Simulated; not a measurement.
# AuY, a composed functional: a self-consistent calculation at fixed positions

Program: an electronic-structure code (development build), plane waves with its own PAW datasets. The cell is strained, with displaced atoms. It was generated, and needn't be a real material.

## Input

Lengths are in Å, energies in eV and positions fractional. Keys for the starting density, mixing and convergence are left out.

```yaml
crystal:
  lattice:
    - [3.53637, 0.055906, -0.014705]
    - [0.055906, 3.546468, 0.002913]
    - [-0.014705, 0.002913, 3.551944]
  atoms:
    - { symbol: Au, position: [0.969863, 0.003083, 0.980029] }
    - { symbol: "Y", position: [0.543704, 0.456509, 0.544335] }
kpoints:
  mp_grid: { grid: [4, 4, 3], shift: [0, 0, 0] }
magnetization:
  spin_polarized: false
scf:
  occupations: { method: cold, width: 0.0842 }
hamiltonian:
  pseudopotentials: { kind: paw }
  xc:
    exchange: pbe
    correlation: pbe
    exx: [{ coeff: 0.285, omega: 0.762 }, { coeff: 0.052 }]
basis:
  ecutwfc: 420
```

## Result

The hybrid ran on the mesh above. Its free energy and density were then corrected to a 5×5×5 mesh, by adding the change that a PBE run showed between the two meshes.

- Free energy: -17004.4966 eV per cell, -8502.2483 eV per atom (its zero depends on the PAW datasets)
- Valence electrons: 30
- k-points at the start of the run: 26
- Spin: not polarised

Electrons near each atom are the smooth valence density's integral over a sphere (radii in Å: Au 1.40, Y 1.40). The spheres may overlap, only waves up to 11 Å⁻¹ are summed, and the values aren't ionic charges.

| Atom | Electrons |
|---|---|
| Au 1 | 18.01 |
| Y 2 | 8.93 |

Long-wave Fourier components of the smooth valence density, as its integral over the cell times exp(-iG·r), in electrons:

| h k l | d, Å | Re | Im |
|---|---|---|---|
| 0 0 1 | 3.552 | 7.30 | 3.43 |
| 0 1 0 | 3.545 | 7.42 | -1.97 |
| 1 0 0 | 3.535 | 7.18 | 4.24 |
| 1 1 0 | 2.544 | 13.9 | 1.67 |
| 1 0 -1 | 2.516 | 13.9 | 0.65 |
| 0 1 1 | 2.511 | 13.8 | 1.01 |
| 0 1 -1 | 2.507 | 13.1 | 0.74 |
| 1 0 1 | 2.495 | 12.6 | 0.87 |
| 1 -1 0 | 2.465 | 12.7 | -0.09 |
| 1 1 -1 | 2.073 | 4.38 | -0.53 |
| 1 1 1 | 2.063 | 4.03 | 2.99 |
| 1 -1 -1 | 2.032 | 4.24 | 1.39 |
| 1 -1 1 | 2.018 | 4.63 | 4.49 |
| 0 0 2 | 1.776 | 7.22 | 0.30 |

This state isn't known to be the ground state.
